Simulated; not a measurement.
# Pd4Sb4Te4, PBE: a self-consistent calculation at fixed positions

Program: an electronic-structure code (development build), plane waves with its own PAW datasets. The cell is strained, with displaced atoms. It was generated, and needn't be a real material.

## Input

Lengths are in Å, energies in eV and positions fractional. Keys for the starting density, mixing and convergence are left out.

```yaml
crystal:
  lattice:
    - [6.465382, 0.046774, 0.045105]
    - [0.046774, 6.511396, -0.02112]
    - [0.045105, -0.02112, 6.440346]
  atoms:
    - { symbol: Pd, position: [0.011734, 0.991294, 0.022194] }
    - { symbol: Pd, position: [0.477458, 0.996691, 0.479736] }
    - { symbol: Pd, position: [0.492142, 0.465929, 0.028353] }
    - { symbol: Pd, position: [0.994838, 0.473424, 0.489271] }
    - { symbol: Sb, position: [0.619974, 0.639306, 0.63853] }
    - { symbol: Sb, position: [0.837896, 0.384158, 0.098469] }
    - { symbol: Sb, position: [0.123418, 0.855551, 0.425677] }
    - { symbol: Sb, position: [0.411505, 0.126269, 0.85131] }
    - { symbol: Te, position: [0.387026, 0.352259, 0.382186] }
    - { symbol: Te, position: [0.11887, 0.611568, 0.799051] }
    - { symbol: Te, position: [0.889767, 0.139273, 0.63011] }
    - { symbol: Te, position: [0.652603, 0.934328, 0.156574] }
kpoints:
  mp_grid: { grid: [3, 3, 3], shift: [0.5, 0.5, 0.0] }
magnetization:
  spin_polarized: false
scf:
  occupations: { method: fermi_dirac }
  lower_state_search: "off"
hamiltonian:
  pseudopotentials: { kind: paw }
  xc: pbe
basis:
  ecutwfc: 420
```

## Result

- Free energy: -81748.8738 eV per cell, -6812.4062 eV per atom (its zero depends on the PAW datasets)
- Energy extrapolated to zero smearing: -81748.7829 eV per cell
- Valence electrons: 196
- k-points at the start of the run: 14
- Spin: not polarised

Electrons near each atom are the smooth valence density's integral over a sphere (radii in Å: Pd 1.40, Sb 1.40, Te 1.40). The spheres may overlap, only waves up to 11 Å⁻¹ are summed, and the values aren't ionic charges.

| Atom | Electrons |
|---|---|
| Pd 1 | 17.33 |
| Pd 2 | 17.84 |
| Pd 3 | 17.62 |
| Pd 4 | 17.75 |
| Sb 5 | 13.04 |
| Sb 6 | 13.20 |
| Sb 7 | 13.24 |
| Sb 8 | 13.17 |
| Te 9 | 14.29 |
| Te 10 | 14.28 |
| Te 11 | 14.23 |
| Te 12 | 14.32 |

Long-wave Fourier components of the smooth valence density, as its integral over the cell times exp(-iG·r), in electrons:

| h k l | d, Å | Re | Im |
|---|---|---|---|
| 0 1 0 | 6.511 | 2.37 | -9.89 |
| 1 0 0 | 6.464 | -1.89 | 2.00 |
| 0 0 1 | 6.440 | -9.69 | 1.16 |
| 1 1 0 | 4.621 | 0.81 | 8.30 |
| 1 0 1 | 4.595 | 1.92 | 17.6 |
| 0 1 -1 | 4.594 | 4.29 | -0.85 |
| 0 1 1 | 4.563 | -4.31 | -11.6 |
| 1 -1 0 | 4.554 | -6.14 | -6.49 |
| 1 0 -1 | 4.531 | -9.32 | 2.28 |
| 1 1 1 | 3.764 | 30.7 | 5.57 |
| 1 1 -1 | 3.745 | 22.7 | 7.19 |
| 1 -1 1 | 3.744 | 24.3 | -9.06 |
| 1 -1 -1 | 3.693 | 26.2 | 1.47 |
| 0 2 0 | 3.255 | 48.4 | 8.16 |

This state isn't known to be the ground state.
